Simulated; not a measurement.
# O6Cr2, a composed functional: a self-consistent calculation at fixed positions

Program: an electronic-structure code (development build), plane waves with its own PAW datasets. The cell is strained, with displaced atoms. It was generated, and needn't be a real material.

## Input

Lengths are in Å, energies in eV and positions fractional. Keys for the starting density, mixing and convergence are left out.

```yaml
crystal:
  lattice:
    - [2.40612495, 4.29331104, 0.00085188]
    - [2.3994985, -4.28960249, -0.00198461]
    - [0.00135837, -0.0019037, -5.7608653]
  atoms:
    - { symbol: O, position: [0.14153706, 0.46577209, 0.75255633] }
    - { symbol: O, position: [0.46059608, 0.13842868, 0.25132918] }
    - { symbol: Cr, position: [0.89650671, 0.11318246, 0.74211085] }
    - { symbol: Cr, position: [0.09583726, 0.897824, 0.2486501] }
    - { symbol: O, position: [0.88941242, 0.88641156, 0.0053637] }
    - { symbol: O, position: [0.87956279, 0.89399313, 0.50273027] }
    - { symbol: O, position: [0.65085812, 0.20015878, 0.74838792] }
    - { symbol: O, position: [0.21216442, 0.64186634, 0.25169993] }
kpoints:
  mp_grid: { grid: [3, 3, 2], shift: [0, 0, 0] }
magnetization:
  spin_polarized: false
scf:
  occupations: { method: fermi_dirac }
hamiltonian:
  pseudopotentials: { kind: paw }
  xc:
    exchange: pbe
    correlation: pbe
    exx: { coeff: 0.415, omega: 0.185 }
basis:
  ecutwfc: 420
```

## Result

The hybrid ran on the mesh above. Its free energy and density were then corrected to a 4×4×3 mesh, by adding the change that a PBE run showed between the two meshes.

- Free energy: -10144.6371 eV per cell, -1268.0796 eV per atom (its zero depends on the PAW datasets)
- Valence electrons: 64
- k-points at the start of the run: 10
- Spin: not polarised

Electrons near each atom are the smooth valence density's integral over a sphere (radii in Å: O 0.95, Cr 1.40). The spheres may overlap, only waves up to 11 Å⁻¹ are summed, and the values aren't ionic charges.

| Atom | Electrons |
|---|---|
| O 1 | 5.82 |
| O 2 | 5.73 |
| Cr 3 | 17.18 |
| Cr 4 | 16.39 |
| O 5 | 5.77 |
| O 6 | 5.80 |
| O 7 | 5.88 |
| O 8 | 5.63 |

Long-wave Fourier components of the smooth valence density, as its integral over the cell times exp(-iG·r), in electrons:

| h k l | d, Å | Re | Im |
|---|---|---|---|
| 0 0 1 | 5.761 | -0.56 | -0.17 |
| 1 -1 0 | 4.292 | 1.92 | 1.36 |
| 1 0 0 | 4.196 | 21.6 | 1.21 |
| 0 1 0 | 4.190 | 21.3 | 0.16 |
| 1 -1 -1 | 3.443 | 23.9 | 0.42 |
| 1 -1 1 | 3.440 | -23.9 | -2.46 |
| 1 0 1 | 3.392 | -17.3 | 2.80 |
| 1 0 -1 | 3.392 | 17.3 | -4.00 |
| 0 1 1 | 3.390 | 17.3 | -3.21 |
| 0 1 -1 | 3.388 | -18.4 | 4.32 |
| 0 0 2 | 2.880 | -26.0 | -1.30 |
| 2 -1 0 | 2.460 | 5.88 | 13.3 |
| 1 -2 0 | 2.457 | 5.49 | -14.4 |
| 1 1 0 | 2.403 | 15.1 | 17.5 |

This state isn't known to be the ground state.
